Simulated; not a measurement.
# Ag4P8, a composed functional: a self-consistent calculation at fixed positions

Program: an electronic-structure code (development build), plane waves with its own PAW datasets. The cell is strained, with displaced atoms. It was generated, and needn't be a real material.

## Input

Lengths are in Å, energies in eV and positions fractional. Keys for the starting density, mixing and convergence are left out.

```yaml
crystal:
  lattice:
    - [6.28103, 0.099429, 0.085158]
    - [0.080908, 4.969047, 0.001515]
    - [3.236821, 0.051831, 7.180735]
  atoms:
    - { symbol: Ag, position: [0.745299, 0.421812, 0.384838] }
    - { symbol: Ag, position: [0.716196, 0.962027, 0.130334] }
    - { symbol: Ag, position: [0.307839, 0.581799, 0.596689] }
    - { symbol: Ag, position: [0.233966, 0.094077, 0.90571] }
    - { symbol: P, position: [0.572516, 0.798491, 0.694701] }
    - { symbol: P, position: [0.94739, 0.254776, 0.803912] }
    - { symbol: P, position: [0.373425, 0.240682, 0.312811] }
    - { symbol: P, position: [0.082477, 0.69363, 0.206386] }
    - { symbol: P, position: [0.847476, 0.074982, 0.581934] }
    - { symbol: P, position: [0.687805, 0.606423, 0.911353] }
    - { symbol: P, position: [0.090789, 0.853251, 0.430474] }
    - { symbol: P, position: [0.334343, 0.399914, 0.100361] }
kpoints:
  mp_grid: { grid: [3, 4, 3], shift: [0.0, 0.0, 0.0] }
magnetization:
  spin_polarized: false
scf:
  occupations: { method: fermi_dirac, width: 0.0106 }
  lower_state_search: "off"
hamiltonian:
  pseudopotentials: { kind: paw }
  xc: { exchange: b88, correlation: pbe }
basis:
  ecutwfc: 420
```

## Result

- Free energy: -36501.9333 eV per cell, -3041.8278 eV per atom (its zero depends on the PAW datasets)
- Energy extrapolated to zero smearing: -36501.9333 eV per cell
- Valence electrons: 116
- k-points at the start of the run: 19
- Spin: not polarised

Electrons near each atom are the smooth valence density's integral over a sphere (radii in Å: Ag 1.40, P 1.39). The spheres may overlap, only waves up to 11 Å⁻¹ are summed, and the values aren't ionic charges.

| Atom | Electrons |
|---|---|
| Ag 1 | 18.14 |
| Ag 2 | 18.09 |
| Ag 3 | 18.15 |
| Ag 4 | 18.19 |
| P 5 | 4.84 |
| P 6 | 4.66 |
| P 7 | 4.92 |
| P 8 | 5.23 |
| P 9 | 5.41 |
| P 10 | 4.62 |
| P 11 | 5.46 |
| P 12 | 5.34 |

Long-wave Fourier components of the smooth valence density, as its integral over the cell times exp(-iG·r), in electrons:

| h k l | d, Å | Re | Im |
|---|---|---|---|
| 0 0 1 | 7.136 | -2.04 | -4.65 |
| 1 0 1 | 5.804 | 29.3 | -2.46 |
| 1 0 0 | 5.689 | -5.51 | 0.37 |
| 0 1 0 | 4.967 | 0.42 | -3.98 |
| 0 1 -1 | 4.077 | 34.8 | -5.93 |
| 0 1 1 | 4.077 | 31.1 | -6.30 |
| 1 0 2 | 3.842 | -0.57 | 2.36 |
| 1 1 1 | 3.830 | -14.1 | 0.81 |
| 1 1 0 | 3.797 | 6.38 | -0.85 |
| 1 0 -1 | 3.743 | -25.2 | -2.17 |
| 1 -1 1 | 3.720 | 7.16 | 6.26 |
| 1 -1 0 | 3.689 | 5.20 | 5.71 |
| 0 0 2 | 3.568 | 8.13 | -0.17 |
| 2 0 1 | 3.138 | -9.99 | -7.05 |

This state isn't known to be the ground state.
